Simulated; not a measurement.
# Re4O11, PBE: a self-consistent calculation at fixed positions

Program: an electronic-structure code (development build), plane waves with its own PAW datasets. The cell is a crystal's, with a point defect. It was generated, and needn't be a real material.

## Input

Lengths are in Å, energies in eV and positions fractional. Keys for the starting density, mixing and convergence are left out.

```yaml
crystal:
  lattice:
    - [-3.712239, 3.694694, 3.812293]
    - [3.79974, -3.765763, 3.970864]
    - [3.79857, 3.852094, -3.883363]
  atoms:
    - { symbol: Re, position: [0.496119, 0.508999, 0.489239] }
    - { symbol: Re, position: [0.019727, 0.989655, 0.504691] }
    - { symbol: Re, position: [0.473121, 0.984532, 0.001218] }
    - { symbol: Re, position: [0.006109, 0.512275, 0.996084] }
    - { symbol: O, position: [0.962204, 0.232954, 0.721423] }
    - { symbol: O, position: [0.511132, 0.755567, 0.719326] }
    - { symbol: O, position: [0.0419, 0.763775, 0.256002] }
    - { symbol: O, position: [0.287773, 0.507424, 0.24351] }
    - { symbol: O, position: [0.727433, 0.954448, 0.20991] }
    - { symbol: O, position: [0.728422, 0.502637, 0.772651] }
    - { symbol: O, position: [0.282268, 0.055866, 0.781926] }
    - { symbol: O, position: [0.220011, 0.281391, 0.485312] }
    - { symbol: O, position: [0.228899, 0.722689, 0.956127] }
    - { symbol: O, position: [0.757647, 0.724385, 0.476058] }
    - { symbol: O, position: [0.782239, 0.27588, 0.036733] }
kpoints:
  mp_grid: { grid: [4, 4, 4], shift: [0.5, 0.0, 0.0] }
magnetization:
  spin_polarized: false
scf:
  occupations: { method: fermi_dirac }
  lower_state_search: "off"
hamiltonian:
  pseudopotentials: { kind: paw }
  xc: pbe
basis:
  ecutwfc: 420
```

## Result

- Free energy: -49706.2164 eV per cell, -3313.7478 eV per atom (its zero depends on the PAW datasets)
- Energy extrapolated to zero smearing: -49706.1060 eV per cell
- Valence electrons: 126
- k-points at the start of the run: 32
- Spin: not polarised

Electrons near each atom are the smooth valence density's integral over a sphere (radii in Å: Re 1.40, O 0.95). The spheres may overlap, only waves up to 11 Å⁻¹ are summed, and the values aren't ionic charges.

| Atom | Electrons |
|---|---|
| Re 1 | 14.85 |
| Re 2 | 14.26 |
| Re 3 | 14.17 |
| Re 4 | 14.68 |
| O 5 | 5.67 |
| O 6 | 5.74 |
| O 7 | 5.82 |
| O 8 | 5.86 |
| O 9 | 5.66 |
| O 10 | 5.73 |
| O 11 | 5.82 |
| O 12 | 5.64 |
| O 13 | 5.84 |
| O 14 | 5.71 |
| O 15 | 5.58 |

Long-wave Fourier components of the smooth valence density, as its integral over the cell times exp(-iG·r), in electrons:

| h k l | d, Å | Re | Im |
|---|---|---|---|
| 0 1 0 | 5.499 | -3.10 | 8.91 |
| 0 1 -1 | 5.468 | -5.26 | -0.89 |
| 0 0 1 | 5.415 | 1.01 | 3.98 |
| 1 0 -1 | 5.373 | 0.19 | 3.79 |
| 1 0 0 | 5.366 | 4.47 | -3.58 |
| 1 -1 0 | 5.292 | 1.21 | 4.35 |
| 1 1 -1 | 3.890 | -52.8 | 2.02 |
| 1 -1 -1 | 3.798 | -62.0 | -0.81 |
| 1 -1 1 | 3.772 | -52.1 | -4.07 |
| 0 2 -1 | 3.179 | -2.66 | 3.92 |
| 1 1 0 | 3.164 | -0.04 | -7.27 |
| 1 1 -2 | 3.155 | -1.80 | 2.81 |
| 0 1 1 | 3.148 | 6.59 | 1.07 |
| 0 1 -2 | 3.131 | 1.25 | 1.93 |

This state isn't known to be the ground state.
